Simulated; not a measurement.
# Co2, PBE: a self-consistent calculation at fixed positions

Program: an electronic-structure code (development build), plane waves with its own PAW datasets. The cell is a known structure type with other elements put in, then strained and with its atoms displaced. It was generated, and needn't be a real material.

## Input

Lengths are in Å, energies in eV and positions fractional. Keys for the starting density, mixing and convergence are left out.

```yaml
crystal:
  lattice:
    - [1.229314, 2.100783, -0.003902]
    - [-1.330307, 2.159091, -0.003622]
    - [-0.000443, -0.00686, 3.858852]
  atoms:
    - { symbol: Co, position: [0.393506, 0.291986, 0.246438] }
    - { symbol: Co, position: [0.673997, 0.6714, 0.634652] }
kpoints:
  mp_grid: { grid: [8, 8, 5], shift: [0.0, 0.0, 0.5] }
magnetization:
  spin_polarized: false
scf:
  occupations: { method: fermi_dirac }
  lower_state_search: "off"
hamiltonian:
  pseudopotentials: { kind: paw }
  xc: pbe
basis:
  ecutwfc: 420
```

## Result

- Free energy: -10250.7096 eV per cell, -5125.3548 eV per atom (its zero depends on the PAW datasets)
- Energy extrapolated to zero smearing: -10250.6330 eV per cell
- Valence electrons: 34
- k-points at the start of the run: 162
- Spin: not polarised

Electrons near each atom are the smooth valence density's integral over a sphere (radii in Å: Co 1.39). The spheres may overlap, only waves up to 11 Å⁻¹ are summed, and the values aren't ionic charges.

| Atom | Electrons |
|---|---|
| Co 1 | 17.67 |
| Co 2 | 17.68 |

Long-wave Fourier components of the smooth valence density, as its integral over the cell times exp(-iG·r), in electrons:

| h k l | d, Å | Re | Im |
|---|---|---|---|
| 0 0 1 | 3.859 | -9.02 | -3.54 |
| 0 1 0 | 2.239 | -7.69 | -0.89 |
| 1 0 0 | 2.149 | -12.6 | 2.71 |
| 1 1 0 | 2.128 | -9.63 | 0.94 |
| 0 1 -1 | 1.938 | 17.9 | -4.74 |
| 0 1 1 | 1.935 | -12.1 | -6.45 |
| 0 0 2 | 1.929 | -10.3 | -9.52 |
| 1 0 -1 | 1.879 | 14.2 | -9.40 |
| 1 0 1 | 1.876 | -8.91 | -1.45 |
| 1 1 -1 | 1.866 | -10.4 | 5.31 |
| 1 1 1 | 1.861 | 17.0 | 4.82 |
| 0 1 -2 | 1.463 | -3.50 | 2.56 |
| 0 1 2 | 1.460 | 7.86 | 9.17 |
| 1 0 -2 | 1.437 | -0.11 | 0.15 |

This state isn't known to be the ground state.
